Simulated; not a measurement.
# La2Mg4, PBE: a self-consistent calculation at fixed positions

Program: an electronic-structure code (development build), plane waves with its own PAW datasets. The cell is strained, with displaced atoms. It was generated, and needn't be a real material.

## Input

Lengths are in Å, energies in eV and positions fractional. Keys for the starting density, mixing and convergence are left out.

```yaml
crystal:
  lattice:
    - [0.055137, 4.297759, 4.295956]
    - [4.297611, 0.032715, 4.318378]
    - [4.30215, 4.324719, 0.028177]
  atoms:
    - { symbol: La, position: [0.123195, 0.129888, 0.128934] }
    - { symbol: La, position: [0.891875, 0.873841, 0.859632] }
    - { symbol: Mg, position: [0.489829, 0.502006, 0.516414] }
    - { symbol: Mg, position: [0.994611, 0.496409, 0.499413] }
    - { symbol: Mg, position: [0.498537, 0.498311, 0.999236] }
    - { symbol: Mg, position: [0.514356, 0.000807, 0.48901] }
kpoints:
  mp_grid: { grid: [4, 4, 4], shift: [0.0, 0.5, 0.5] }
magnetization:
  spin_polarized: false
scf:
  occupations: { method: fermi_dirac }
  lower_state_search: "off"
hamiltonian:
  pseudopotentials: { kind: paw }
  xc: pbe
basis:
  ecutwfc: 420
```

## Result

- Free energy: -20196.1038 eV per cell, -3366.0173 eV per atom (its zero depends on the PAW datasets)
- Energy extrapolated to zero smearing: -20196.0213 eV per cell
- Valence electrons: 62
- k-points at the start of the run: 32
- Spin: not polarised

Electrons near each atom are the smooth valence density's integral over a sphere (radii in Å: La 1.40, Mg 1.40). The spheres may overlap, only waves up to 11 Å⁻¹ are summed, and the values aren't ionic charges.

| Atom | Electrons |
|---|---|
| La 1 | 8.23 |
| La 2 | 8.23 |
| Mg 3 | 8.99 |
| Mg 4 | 8.98 |
| Mg 5 | 8.98 |
| Mg 6 | 8.98 |

Long-wave Fourier components of the smooth valence density, as its integral over the cell times exp(-iG·r), in electrons:

| h k l | d, Å | Re | Im |
|---|---|---|---|
| 1 1 1 | 4.995 | 6.60 | 1.20 |
| 0 0 1 | 4.951 | -7.46 | 0.66 |
| 0 1 0 | 4.944 | -7.06 | -0.34 |
| 1 0 0 | 4.910 | -6.26 | -0.08 |
| 1 0 1 | 4.295 | -0.03 | -0.92 |
| 1 1 0 | 4.293 | 0.56 | 0.89 |
| 0 1 1 | 4.272 | -1.07 | -1.42 |
| 1 1 2 | 3.050 | -8.09 | -1.76 |
| 1 2 1 | 3.046 | -8.01 | -1.25 |
| 2 1 1 | 3.038 | -7.93 | 1.91 |
| 0 1 -1 | 3.034 | 7.95 | 0.89 |
| 1 0 -1 | 3.010 | 7.61 | -0.84 |
| 1 -1 0 | 3.008 | 7.84 | 0.78 |
| 2 1 2 | 2.602 | -17.4 | -0.46 |

This state isn't known to be the ground state.
